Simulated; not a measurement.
# Zn2AuCu, PBE: a self-consistent calculation at fixed positions

Program: an electronic-structure code (development build), plane waves with its own PAW datasets. The cell is strained, with displaced atoms. It was generated, and needn't be a real material.

## Input

Lengths are in Å, energies in eV and positions fractional. Keys for the starting density, mixing and convergence are left out.

```yaml
crystal:
  lattice:
    - [-0.042378, 3.147412, 3.006885]
    - [3.088552, -0.076561, 3.041068]
    - [2.997682, 3.090725, 0.014309]
  atoms:
    - { symbol: Zn, position: [0.252075, 0.239641, 0.258335] }
    - { symbol: Zn, position: [0.746587, 0.751107, 0.750825] }
    - { symbol: Au, position: [0.996567, 0.009719, 0.983396] }
    - { symbol: Cu, position: [0.50386, 0.508246, 0.478666] }
kpoints:
  mp_grid: { grid: [5, 5, 5], shift: [0.5, 0.5, 0.0] }
magnetization:
  spin_polarized: false
scf:
  occupations: { method: fermi_dirac }
  lower_state_search: "off"
hamiltonian:
  pseudopotentials: { kind: paw }
  xc: pbe
basis:
  ecutwfc: 420
```

## Result

- Free energy: -26413.0930 eV per cell, -6603.2732 eV per atom (its zero depends on the PAW datasets)
- Energy extrapolated to zero smearing: -26413.0756 eV per cell
- Valence electrons: 62
- k-points at the start of the run: 63
- Spin: not polarised

Electrons near each atom are the smooth valence density's integral over a sphere (radii in Å: Zn 1.40, Au 1.40, Cu 1.40). The spheres may overlap, only waves up to 11 Å⁻¹ are summed, and the values aren't ionic charges.

| Atom | Electrons |
|---|---|
| Zn 1 | 11.42 |
| Zn 2 | 11.39 |
| Au 3 | 18.00 |
| Cu 4 | 18.49 |

Long-wave Fourier components of the smooth valence density, as its integral over the cell times exp(-iG·r), in electrons:

| h k l | d, Å | Re | Im |
|---|---|---|---|
| 0 1 0 | 3.630 | -1.53 | 0.01 |
| 1 0 0 | 3.576 | -2.56 | 0.67 |
| 1 1 1 | 3.515 | -2.21 | -0.04 |
| 0 0 1 | 3.492 | -2.68 | -0.69 |
| 1 0 1 | 3.155 | 9.63 | 3.62 |
| 0 1 1 | 3.062 | 9.52 | 1.73 |
| 1 1 0 | 3.017 | 9.41 | -2.15 |
| 1 -1 0 | 2.246 | 34.6 | 0.69 |
| 0 1 -1 | 2.187 | 33.5 | -2.78 |
| 2 1 1 | 2.174 | 33.6 | 1.22 |
| 1 2 1 | 2.166 | 33.5 | 0.56 |
| 1 1 2 | 2.152 | 33.0 | 3.29 |
| 1 0 -1 | 2.132 | 32.9 | -2.08 |
| 1 -1 1 | 1.918 | -5.41 | -0.51 |

This state isn't known to be the ground state.
